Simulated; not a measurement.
# RhSb6O2, r2SCAN with spin-orbit coupling: a self-consistent calculation at fixed positions

Program: an electronic-structure code (development build), plane waves with its own PAW datasets. The cell is a known structure type with other elements put in, then strained and with its atoms displaced. It was generated, and needn't be a real material.

## Input

Lengths are in Å, energies in eV and positions fractional. Keys for the starting density, mixing and convergence are left out.

```yaml
crystal:
  lattice:
    - [6.338514, -0.002575, -0.055238]
    - [1.350601, 6.449358, 0.081907]
    - [-0.016788, 1.411045, 6.529484]
  atoms:
    - { symbol: Rh, position: [0.010254, 0.994799, 0.007404] }
    - { symbol: Sb, position: [0.05141, 0.221666, 0.693923] }
    - { symbol: Sb, position: [0.89754, 0.766671, 0.293682] }
    - { symbol: O, position: [0.562126, 0.581613, 0.560121] }
    - { symbol: O, position: [0.438792, 0.425209, 0.462832] }
    - { symbol: Sb, position: [0.232168, 0.67081, 0.906077] }
    - { symbol: Sb, position: [0.788351, 0.291794, 0.11608] }
    - { symbol: Sb, position: [0.267791, 0.047022, 0.183599] }
    - { symbol: Sb, position: [0.719513, 0.949836, 0.807159] }
kpoints:
  mp_grid: { grid: [3, 3, 3], shift: [0.5, 0.5, 0.0] }
magnetization:
  noncollinear: true
  spin_orbit: true
scf:
  occupations: { method: fermi_dirac }
hamiltonian:
  pseudopotentials: { kind: paw_fr }
  xc: r2scan
basis:
  ecutwfc: 500
```

## Result

- Free energy: -46461.2480 eV per cell, -5162.3609 eV per atom (its zero depends on the PAW datasets)
- Energy extrapolated to zero smearing: -46461.1164 eV per cell
- Valence electrons: 119
- k-points at the start of the run: 14
- Spin: spinor wavefunctions, with every site's spin moment under 0.01 μB

Electrons near each atom are the smooth valence density's integral over a sphere (radii in Å: Rh 1.40, Sb 1.40, O 0.95). The spheres may overlap, only waves up to 11 Å⁻¹ are summed, and the values aren't ionic charges.

| Atom | Electrons |
|---|---|
| Rh 1 | 17.65 |
| Sb 2 | 13.04 |
| Sb 3 | 13.00 |
| O 4 | 5.31 |
| O 5 | 5.31 |
| Sb 6 | 12.89 |
| Sb 7 | 13.00 |
| Sb 8 | 13.34 |
| Sb 9 | 13.06 |

Long-wave Fourier components of the smooth valence density, as its integral over the cell times exp(-iG·r), in electrons:

| h k l | d, Å | Re | Im |
|---|---|---|---|
| 0 0 1 | 6.508 | 26.8 | -1.38 |
| 0 1 0 | 6.285 | 23.9 | -0.05 |
| 1 0 0 | 6.194 | 27.7 | 2.28 |
| 0 1 1 | 5.136 | 24.8 | -0.13 |
| 1 1 0 | 4.970 | 23.0 | -1.60 |
| 1 0 -1 | 4.624 | 17.2 | -1.35 |
| 1 0 1 | 4.362 | 20.0 | -5.07 |
| 1 1 1 | 4.227 | 16.7 | 2.58 |
| 0 1 -1 | 4.084 | 21.6 | 2.45 |
| 1 -1 0 | 4.007 | 18.1 | 4.39 |
| 1 -1 -1 | 3.728 | 22.5 | 1.07 |
| 1 1 -1 | 3.721 | 22.2 | -0.03 |
| 0 0 2 | 3.254 | -4.98 | -4.80 |
| 0 1 2 | 3.199 | -40.2 | -2.22 |

A later search on this cell and these settings reached a state 12 meV per atom lower, so the state above isn't the ground state.
